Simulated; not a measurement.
# Ga2Na2P4K4, PBE: a self-consistent calculation at fixed positions

Program: an electronic-structure code (development build), plane waves with its own PAW datasets. The cell is disordered. It was generated, and needn't be a real material.

## Input

Lengths are in Å, energies in eV and positions fractional. Keys for the starting density, mixing and convergence are left out.

```yaml
crystal:
  lattice:
    - [7.438997, -1.126097, 0.406864]
    - [0.764627, 6.617904, 0.937836]
    - [0.188087, -0.078878, 6.504634]
  atoms:
    - { symbol: Ga, position: [0.495008, 0.190033, 0.850074] }
    - { symbol: Ga, position: [0.324067, 0.649544, 0.713968] }
    - { symbol: Na, position: [0.154373, 0.319015, 0.082622] }
    - { symbol: Na, position: [0.3555, 0.134993, 0.463377] }
    - { symbol: P, position: [0.761153, 0.658885, 0.031489] }
    - { symbol: P, position: [0.826167, 0.2521, 0.791918] }
    - { symbol: P, position: [0.041091, 0.584144, 0.355635] }
    - { symbol: P, position: [0.119352, 0.370321, 0.657729] }
    - { symbol: K, position: [0.759914, 0.07012, 0.23053] }
    - { symbol: K, position: [0.370077, 0.79285, 0.133153] }
    - { symbol: K, position: [0.981374, 0.876269, 0.669012] }
    - { symbol: K, position: [0.652116, 0.513785, 0.47435] }
kpoints:
  mp_grid: { grid: [3, 3, 3], shift: [0.0, 0.5, 0.0] }
magnetization:
  spin_polarized: false
scf:
  occupations: { method: fermi_dirac }
  lower_state_search: "off"
hamiltonian:
  pseudopotentials: { kind: paw }
  xc: pbe
basis:
  ecutwfc: 420
```

## Result

- Free energy: -19710.0614 eV per cell, -1642.5051 eV per atom (its zero depends on the PAW datasets)
- Energy extrapolated to zero smearing: -19709.9361 eV per cell
- Valence electrons: 100
- k-points at the start of the run: 14
- Spin: not polarised

Electrons near each atom are the smooth valence density's integral over a sphere (radii in Å: Ga 1.40, Na 1.40, P 1.39, K 1.40). The spheres may overlap, only waves up to 11 Å⁻¹ are summed, and the values aren't ionic charges.

| Atom | Electrons |
|---|---|
| Ga 1 | 11.78 |
| Ga 2 | 11.80 |
| Na 3 | 8.33 |
| Na 4 | 8.31 |
| P 5 | 4.08 |
| P 6 | 4.36 |
| P 7 | 4.28 |
| P 8 | 4.45 |
| K 9 | 7.88 |
| K 10 | 7.93 |
| K 11 | 7.92 |
| K 12 | 7.96 |

Long-wave Fourier components of the smooth valence density, as its integral over the cell times exp(-iG·r), in electrons:

| h k l | d, Å | Re | Im |
|---|---|---|---|
| 1 0 0 | 7.502 | -9.93 | -10.9 |
| 0 1 0 | 6.665 | -2.73 | -6.27 |
| 0 0 1 | 6.427 | -1.23 | 10.8 |
| 1 0 1 | 5.110 | 5.22 | -4.04 |
| 1 -1 0 | 5.081 | -6.02 | 0.52 |
| 0 1 1 | 4.970 | 4.09 | -8.92 |
| 1 1 0 | 4.889 | -0.10 | 8.75 |
| 1 0 -1 | 4.680 | -9.71 | 4.40 |
| 0 1 -1 | 4.345 | 3.55 | -1.45 |
| 1 1 1 | 4.221 | -16.5 | 13.6 |
| 1 -1 -1 | 4.069 | -12.3 | 11.9 |
| 1 -1 1 | 3.907 | 0.28 | 11.3 |
| 2 0 0 | 3.751 | -4.58 | 10.2 |
| 1 1 -1 | 3.628 | 5.36 | -9.06 |

This state isn't known to be the ground state.
